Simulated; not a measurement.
# TiPbO3Ge2S2Ga2, r2SCAN: a self-consistent calculation at fixed positions

Program: an electronic-structure code (development build), plane waves with its own PAW datasets. The cell is a stack of two films. It was generated, and needn't be a real material.

## Input

Lengths are in Å, energies in eV and positions fractional. Keys for the starting density, mixing and convergence are left out.

```yaml
crystal:
  lattice:
    - [3.756939, -0.115055, -0.032825]
    - [0.115055, -3.727321, -0.019721]
    - [-0.112717, 0.067717, 12.548451]
  atoms:
    - { symbol: Ti, position: [0.150126, 0.319857, 0.070926] }
    - { symbol: Pb, position: [0.633649, 0.7906, 0.229704] }
    - { symbol: O, position: [0.125332, 0.359264, 0.272195] }
    - { symbol: O, position: [0.182489, 0.802339, 0.09685] }
    - { symbol: O, position: [0.675618, 0.292211, 0.094353] }
    - { symbol: Ge, position: [0.241899, 0.224733, 0.658484] }
    - { symbol: Ge, position: [0.706973, 0.735702, 0.514588] }
    - { symbol: S, position: [0.718483, 0.170626, 0.874042] }
    - { symbol: S, position: [0.219279, 0.712445, 0.876095] }
    - { symbol: Ga, position: [0.236607, 0.219665, 0.462147] }
    - { symbol: Ga, position: [0.732022, 0.714786, 0.708788] }
kpoints:
  mp_grid: { grid: [5, 5, 2], shift: [0.5, 0.0, 0.0] }
magnetization:
  spin_polarized: true
scf:
  occupations: { method: fermi_dirac }
hamiltonian:
  pseudopotentials: { kind: paw }
  xc: r2scan
basis:
  ecutwfc: 500
```

## Result

- Free energy: -34127.9072 eV per cell, -3102.5370 eV per atom (its zero depends on the PAW datasets)
- Energy extrapolated to zero smearing: -34127.8501 eV per cell
- Valence electrons: 110
- k-points at the start of the run: 26
- Spin: collinear, with every site's spin moment under 0.01 μB

Electrons near each atom are the smooth valence density's integral over a sphere (radii in Å: Ti 1.40, Pb 1.40, O 0.95, Ge 1.40, S 1.32, Ga 1.40). The spheres may overlap, only waves up to 11 Å⁻¹ are summed, and the values aren't ionic charges.

| Atom | Electrons |
|---|---|
| Ti 1 | 11.81 |
| Pb 2 | 11.88 |
| O 3 | 5.52 |
| O 4 | 5.81 |
| O 5 | 5.79 |
| Ge 6 | 12.89 |
| Ge 7 | 12.89 |
| S 8 | 5.16 |
| S 9 | 5.16 |
| Ga 10 | 11.94 |
| Ga 11 | 12.06 |

Long-wave Fourier components of the smooth valence density, as its integral over the cell times exp(-iG·r), in electrons:

| h k l | d, Å | Re | Im |
|---|---|---|---|
| 0 0 1 | 12.546 | -7.36 | -0.83 |
| 0 0 2 | 6.273 | 1.17 | -24.4 |
| 0 0 3 | 4.182 | -7.54 | -8.88 |
| 1 0 0 | 3.751 | -0.42 | -4.02 |
| 0 1 0 | 3.722 | -2.86 | -2.35 |
| 1 0 -1 | 3.611 | 8.70 | -1.26 |
| 0 1 -1 | 3.578 | -0.29 | -4.19 |
| 1 0 1 | 3.577 | 1.03 | -2.72 |
| 0 1 1 | 3.559 | -5.36 | -1.14 |
| 1 0 -2 | 3.244 | 4.33 | -9.04 |
| 0 1 -2 | 3.215 | 1.87 | -12.7 |
| 1 0 2 | 3.195 | 2.42 | -9.23 |
| 0 1 2 | 3.187 | -0.31 | -8.41 |
| 0 0 4 | 3.137 | 9.72 | 7.06 |

This state isn't known to be the ground state.
